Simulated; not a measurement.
# NaScBr2, a composed functional: a self-consistent calculation at fixed positions

Program: an electronic-structure code (development build), plane waves with its own PAW datasets. The cell is a known structure type with other elements put in, at an estimated volume. It was generated, and needn't be a real material.

## Input

Lengths are in Å, energies in eV and positions fractional. Keys for the starting density, mixing and convergence are left out.

```yaml
crystal:
  lattice:
    - [3.834862, 0.0, 0.0]
    - [-1.917431, 3.321092, 0.0]
    - [0.0, -2.214058, 6.569085]
  atoms:
    - { symbol: Na, position: [0.5, 0.0, 0.5] }
    - { symbol: Sc, position: [0.0, 0.0, 0.0] }
    - { symbol: Br, position: [0.262, 0.524, 0.786] }
    - { symbol: Br, position: [0.738, 0.476, 0.214] }
kpoints:
  mp_grid: { grid: [6, 6, 3], shift: [0.0, 0.5, 0.0] }
magnetization:
  spin_polarized: false
scf:
  occupations: { method: fermi_dirac }
  lower_state_search: "off"
hamiltonian:
  pseudopotentials: { kind: paw }
  xc:
    exchange: { pbe: { weight: 1.0, kappa: 0.765, mu: 0.1946 } }
    correlation: pbe
basis:
  ecutwfc: 420
```

## Result

- Free energy: -9153.6855 eV per cell, -2288.4214 eV per atom (its zero depends on the PAW datasets)
- Energy extrapolated to zero smearing: -9153.6405 eV per cell
- Valence electrons: 34
- k-points at the start of the run: 33
- Spin: not polarised

Electrons near each atom are the smooth valence density's integral over a sphere (radii in Å: Na 1.40, Sc 1.40, Br 1.40). The spheres may overlap, only waves up to 11 Å⁻¹ are summed, and the values aren't ionic charges.

| Atom | Electrons |
|---|---|
| Na 1 | 8.30 |
| Sc 2 | 9.90 |
| Br 3 | 6.28 |
| Br 4 | 6.28 |

Long-wave Fourier components of the smooth valence density, as its integral over the cell times exp(-iG·r), in electrons:

| h k l | d, Å | Re | Im |
|---|---|---|---|
| 0 0 1 | 6.569 | 4.00 | 0.00 |
| 0 0 2 | 3.284 | 7.75 | 0.00 |
| 0 1 -1 | 3.275 | -0.44 | 0.00 |
| 1 0 0 | 3.275 | -0.44 | 0.00 |
| 1 -1 0 | 3.275 | -0.44 | 0.00 |
| 0 1 0 | 3.147 | 7.29 | 0.00 |
| 1 0 -1 | 3.147 | 7.29 | 0.00 |
| 1 -1 1 | 3.147 | 7.29 | 0.00 |
| 0 1 -2 | 2.754 | 16.9 | 0.00 |
| 1 0 1 | 2.754 | 16.9 | 0.00 |
| 1 -1 -1 | 2.754 | 16.9 | 0.00 |
| 0 1 1 | 2.540 | -2.07 | 0.00 |
| 1 0 -2 | 2.540 | -2.07 | 0.00 |
| 1 -1 2 | 2.540 | -2.07 | 0.00 |

This state isn't known to be the ground state.
